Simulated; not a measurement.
# TeNi3O6, r2SCAN: a self-consistent calculation at fixed positions

Program: an electronic-structure code (development build), plane waves with its own PAW datasets. The cell is strained, with displaced atoms. It was generated, and needn't be a real material.

## Input

Lengths are in Å, energies in eV and positions fractional. Keys for the starting density, mixing and convergence are left out.

```yaml
crystal:
  lattice:
    - [5.268861, 0.078922, -0.000966]
    - [-2.566082, 4.373081, 0.043524]
    - [-2.612516, 1.476041, 4.616794]
  atoms:
    - { symbol: Te, position: [0.132934, 0.81507, 0.44983] }
    - { symbol: Ni, position: [0.641614, 0.342878, 0.924492] }
    - { symbol: Ni, position: [0.346814, 0.617225, 0.056163] }
    - { symbol: O, position: [0.433208, 0.288236, 0.253274] }
    - { symbol: O, position: [0.743834, 0.942743, 0.238309] }
    - { symbol: O, position: [0.057821, 0.549271, 0.249584] }
    - { symbol: Ni, position: [0.830513, 0.155679, 0.558309] }
    - { symbol: O, position: [0.526383, 0.686413, 0.752703] }
    - { symbol: O, position: [0.249236, 0.053852, 0.736571] }
    - { symbol: O, position: [0.918164, 0.466718, 0.728033] }
kpoints:
  mp_grid: { grid: [4, 4, 4], shift: [0.5, 0.0, 0.5] }
magnetization:
  spin_polarized: false
scf:
  occupations: { method: gaussian, width: 0.0104 }
  lower_state_search: "off"
hamiltonian:
  pseudopotentials: { kind: paw }
  xc: r2scan
basis:
  ecutwfc: 500
```

## Result

- Free energy: -27932.8553 eV per cell, -2793.2855 eV per atom (its zero depends on the PAW datasets)
- Energy extrapolated to zero smearing: -27932.8551 eV per cell
- Valence electrons: 106
- k-points at the start of the run: 32
- Spin: not polarised

Electrons near each atom are the smooth valence density's integral over a sphere (radii in Å: Te 1.40, Ni 1.38, O 0.95). The spheres may overlap, only waves up to 11 Å⁻¹ are summed, and the values aren't ionic charges.

| Atom | Electrons |
|---|---|
| Te 1 | 14.56 |
| Ni 2 | 18.10 |
| Ni 3 | 18.43 |
| O 4 | 5.76 |
| O 5 | 5.65 |
| O 6 | 5.72 |
| Ni 7 | 17.53 |
| O 8 | 5.70 |
| O 9 | 5.64 |
| O 10 | 5.78 |

Long-wave Fourier components of the smooth valence density, as its integral over the cell times exp(-iG·r), in electrons:

| h k l | d, Å | Re | Im |
|---|---|---|---|
| 0 0 1 | 4.601 | 1.67 | 3.58 |
| 1 0 0 | 4.363 | -3.87 | 3.54 |
| 1 -1 -1 | 4.260 | -1.17 | 2.13 |
| 0 1 0 | 4.178 | -10.1 | -4.29 |
| 1 0 -1 | 3.802 | -16.7 | -3.60 |
| 0 1 1 | 3.750 | -15.6 | 1.94 |
| 1 -1 0 | 3.730 | -18.1 | 3.00 |
| 1 0 1 | 2.770 | -37.9 | -6.28 |
| 1 -1 -2 | 2.744 | -40.2 | 4.98 |
| 0 1 -1 | 2.692 | -35.6 | 0.84 |
| 2 -1 -1 | 2.634 | 33.7 | -0.21 |
| 1 1 0 | 2.601 | 36.1 | 7.52 |
| 1 -2 -1 | 2.535 | 29.7 | -5.75 |
| 0 1 2 | 2.361 | 1.66 | -4.37 |

This state isn't known to be the ground state.
